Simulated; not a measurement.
# Zn4O4H4Ti4, PBEsol: a self-consistent calculation at fixed positions

Program: an electronic-structure code (development build), plane waves with its own PAW datasets. The cell is a known structure type with other elements put in, at an estimated volume. It was generated, and needn't be a real material.

## Input

Lengths are in Å, energies in eV and positions fractional. Keys for the starting density, mixing and convergence are left out.

```yaml
crystal:
  lattice:
    - [10.476348, 0.0, 0.0]
    - [0.0, 3.188075, 0.0]
    - [0.0, 0.0, 4.831022]
  atoms:
    - { symbol: Zn, position: [0.13816, 0.75, 0.5313] }
    - { symbol: Zn, position: [0.36184, 0.25, 0.0313] }
    - { symbol: Zn, position: [0.63816, 0.75, 0.9687] }
    - { symbol: Zn, position: [0.86184, 0.25, 0.4687] }
    - { symbol: O, position: [0.449, 0.75, 0.787] }
    - { symbol: O, position: [0.051, 0.25, 0.287] }
    - { symbol: O, position: [0.949, 0.75, 0.713] }
    - { symbol: O, position: [0.551, 0.25, 0.213] }
    - { symbol: H, position: [0.9394, 0.75, 0.9029] }
    - { symbol: H, position: [0.5606, 0.25, 0.4029] }
    - { symbol: H, position: [0.4394, 0.75, 0.5971] }
    - { symbol: H, position: [0.0606, 0.25, 0.0971] }
    - { symbol: Ti, position: [0.204, 0.25, 0.774] }
    - { symbol: Ti, position: [0.296, 0.75, 0.274] }
    - { symbol: Ti, position: [0.704, 0.25, 0.726] }
    - { symbol: Ti, position: [0.796, 0.75, 0.226] }
kpoints:
  mp_grid: { grid: [2, 6, 4], shift: [0.0, 0.5, 0.0] }
magnetization:
  spin_polarized: false
scf:
  occupations: { method: fermi_dirac }
  lower_state_search: "off"
hamiltonian:
  pseudopotentials: { kind: paw }
  xc: pbesol
basis:
  ecutwfc: 420
```

## Result

- Free energy: -25301.9084 eV per cell, -1581.3693 eV per atom (its zero depends on the PAW datasets)
- Energy extrapolated to zero smearing: -25301.7294 eV per cell
- Valence electrons: 124
- k-points at the start of the run: 18
- Spin: not polarised

Electrons near each atom are the smooth valence density's integral over a sphere (radii in Å: Zn 1.40, O 0.95, H 0.66, Ti 1.40). The spheres may overlap, only waves up to 11 Å⁻¹ are summed, and the values aren't ionic charges.

| Atom | Electrons |
|---|---|
| Zn 1 | 12.47 |
| Zn 2 | 12.47 |
| Zn 3 | 12.47 |
| Zn 4 | 12.47 |
| O 5 | 5.82 |
| O 6 | 5.82 |
| O 7 | 5.82 |
| O 8 | 5.82 |
| H 9 | 1.18 |
| H 10 | 1.18 |
| H 11 | 1.18 |
| H 12 | 1.18 |
| Ti 13 | 11.75 |
| Ti 14 | 11.75 |
| Ti 15 | 11.75 |
| Ti 16 | 11.75 |

Long-wave Fourier components of the smooth valence density, as its integral over the cell times exp(-iG·r), in electrons:

| h k l | d, Å | Re | Im |
|---|---|---|---|
| 2 0 0 | 5.238 | -21.1 | 0.00 |
| 1 0 1 | 4.387 | -25.8 | 0.00 |
| 1 0 -1 | 4.387 | -25.8 | 0.00 |
| 2 0 1 | 3.551 | 12.8 | 0.00 |
| 2 0 -1 | 3.551 | -12.8 | 0.00 |
| 3 0 1 | 2.830 | 22.9 | 0.00 |
| 3 0 -1 | 2.830 | 22.9 | 0.00 |
| 2 1 0 | 2.723 | 5.71 | 0.00 |
| 2 -1 0 | 2.723 | -5.71 | 0.00 |
| 0 1 1 | 2.661 | 2.64 | 0.00 |
| 0 1 -1 | 2.661 | -2.64 | 0.00 |
| 4 0 0 | 2.619 | -13.3 | 0.00 |
| 1 1 1 | 2.579 | -26.0 | 0.00 |
| 1 1 -1 | 2.579 | -26.0 | 0.00 |

This state isn't known to be the ground state.
